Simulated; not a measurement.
# AsBi, r2SCAN: a self-consistent calculation at fixed positions

Program: an electronic-structure code (development build), plane waves with its own PAW datasets. The cell is a known structure type with other elements put in, then strained and with its atoms displaced. It was generated, and needn't be a real material.

## Input

Lengths are in Å, energies in eV and positions fractional. Keys for the starting density, mixing and convergence are left out.

```yaml
crystal:
  lattice:
    - [2.018293, 3.500827, 0.00183]
    - [-2.013399, 3.498001, -0.000488]
    - [0.000448, -2.332247, 3.612254]
  atoms:
    - { symbol: As, position: [0.965437, 0.01225, 0.962153] }
    - { symbol: Bi, position: [0.526318, 0.472869, 0.508141] }
kpoints:
  mp_grid: { grid: [5, 5, 5], shift: [0.0, 0.0, 0.0] }
magnetization:
  spin_polarized: false
scf:
  occupations: { method: fermi_dirac }
  lower_state_search: "off"
hamiltonian:
  pseudopotentials: { kind: paw }
  xc: r2scan
basis:
  ecutwfc: 500
```

## Result

- Free energy: -17275.5551 eV per cell, -8637.7776 eV per atom (its zero depends on the PAW datasets)
- Energy extrapolated to zero smearing: -17275.5477 eV per cell
- Valence electrons: 30
- k-points at the start of the run: 63
- Spin: not polarised

Electrons near each atom are the smooth valence density's integral over a sphere (radii in Å: As 1.40, Bi 1.40). The spheres may overlap, only waves up to 11 Å⁻¹ are summed, and the values aren't ionic charges.

| Atom | Electrons |
|---|---|
| As 1 | 14.07 |
| Bi 2 | 12.79 |

Long-wave Fourier components of the smooth valence density, as its integral over the cell times exp(-iG·r), in electrons:

| h k l | d, Å | Re | Im |
|---|---|---|---|
| 0 0 1 | 3.613 | 1.59 | 3.14 |
| 1 1 -1 | 3.330 | 1.98 | -1.54 |
| 1 0 0 | 3.328 | 1.88 | 3.75 |
| 0 1 0 | 3.322 | 2.12 | -2.30 |
| 1 1 0 | 2.940 | 17.5 | 1.44 |
| 0 1 -1 | 2.936 | 16.9 | -1.41 |
| 1 0 -1 | 2.936 | 17.6 | -1.08 |
| 1 0 1 | 2.143 | 11.7 | 2.30 |
| 1 1 -2 | 2.142 | 12.1 | -1.99 |
| 0 1 1 | 2.140 | 12.4 | 1.82 |
| 2 1 -1 | 2.021 | 11.6 | 0.37 |
| 1 2 -1 | 2.018 | 11.4 | -0.25 |
| 1 -1 0 | 2.016 | 11.1 | 0.62 |
| 1 1 1 | 1.843 | 2.31 | 2.57 |

This state isn't known to be the ground state.
